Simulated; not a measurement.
# AuCd, a composed functional: a self-consistent calculation at fixed positions

Program: an electronic-structure code (development build), plane waves with its own PAW datasets. The cell is a crystal's, with a point defect. It was generated, and needn't be a real material.

## Input

Lengths are in Å, energies in eV and positions fractional. Keys for the starting density, mixing and convergence are left out.

```yaml
crystal:
  lattice:
    - [3.384962, 0.016877, -0.045272]
    - [0.016877, 3.12373, -0.023987]
    - [-0.045272, -0.023987, 3.289329]
  atoms:
    - { symbol: Au, position: [0.017653, 0.984892, 0.973021] }
    - { symbol: Cd, position: [0.519055, 0.539275, 0.534654] }
kpoints:
  mp_grid: { grid: [5, 6, 6], shift: [0.0, 0.0, 0.5] }
magnetization:
  spin_polarized: false
scf:
  occupations: { method: gaussian, width: 0.0128 }
  lower_state_search: "off"
hamiltonian:
  pseudopotentials: { kind: paw }
  xc: { exchange: { b88: 0.65, pbe: 0.35 }, correlation: vwn5 }
basis:
  ecutwfc: 420
```

## Result

- Free energy: -21591.1868 eV per cell, -10795.5934 eV per atom (its zero depends on the PAW datasets)
- Energy extrapolated to zero smearing: -21591.1868 eV per cell
- Valence electrons: 39
- k-points at the start of the run: 90
- Spin: not polarised

Electrons near each atom are the smooth valence density's integral over a sphere (radii in Å: Au 1.40, Cd 1.40). The spheres may overlap, only waves up to 11 Å⁻¹ are summed, and the values aren't ionic charges.

| Atom | Electrons |
|---|---|
| Au 1 | 18.03 |
| Cd 2 | 18.98 |

Long-wave Fourier components of the smooth valence density, as its integral over the cell times exp(-iG·r), in electrons:

| h k l | d, Å | Re | Im |
|---|---|---|---|
| 1 0 0 | 3.384 | -1.53 | 0.30 |
| 0 0 1 | 3.288 | -1.44 | 5.25 |
| 0 1 0 | 3.123 | -1.29 | 4.56 |
| 1 0 -1 | 2.391 | 20.0 | -1.45 |
| 1 0 1 | 2.327 | 19.2 | -3.09 |
| 1 1 0 | 2.307 | 18.9 | -4.02 |
| 1 -1 0 | 2.284 | 19.1 | -0.41 |
| 0 1 -1 | 2.281 | 19.3 | -0.96 |
| 0 1 1 | 2.248 | 17.6 | -2.51 |
| 1 1 -1 | 1.915 | -2.24 | 0.09 |
| 1 -1 -1 | 1.882 | -2.17 | -5.23 |
| 1 -1 1 | 1.869 | -2.20 | 0.54 |
| 1 1 1 | 1.863 | -0.91 | 5.62 |
| 2 0 0 | 1.692 | 12.1 | -2.85 |

This state isn't known to be the ground state.
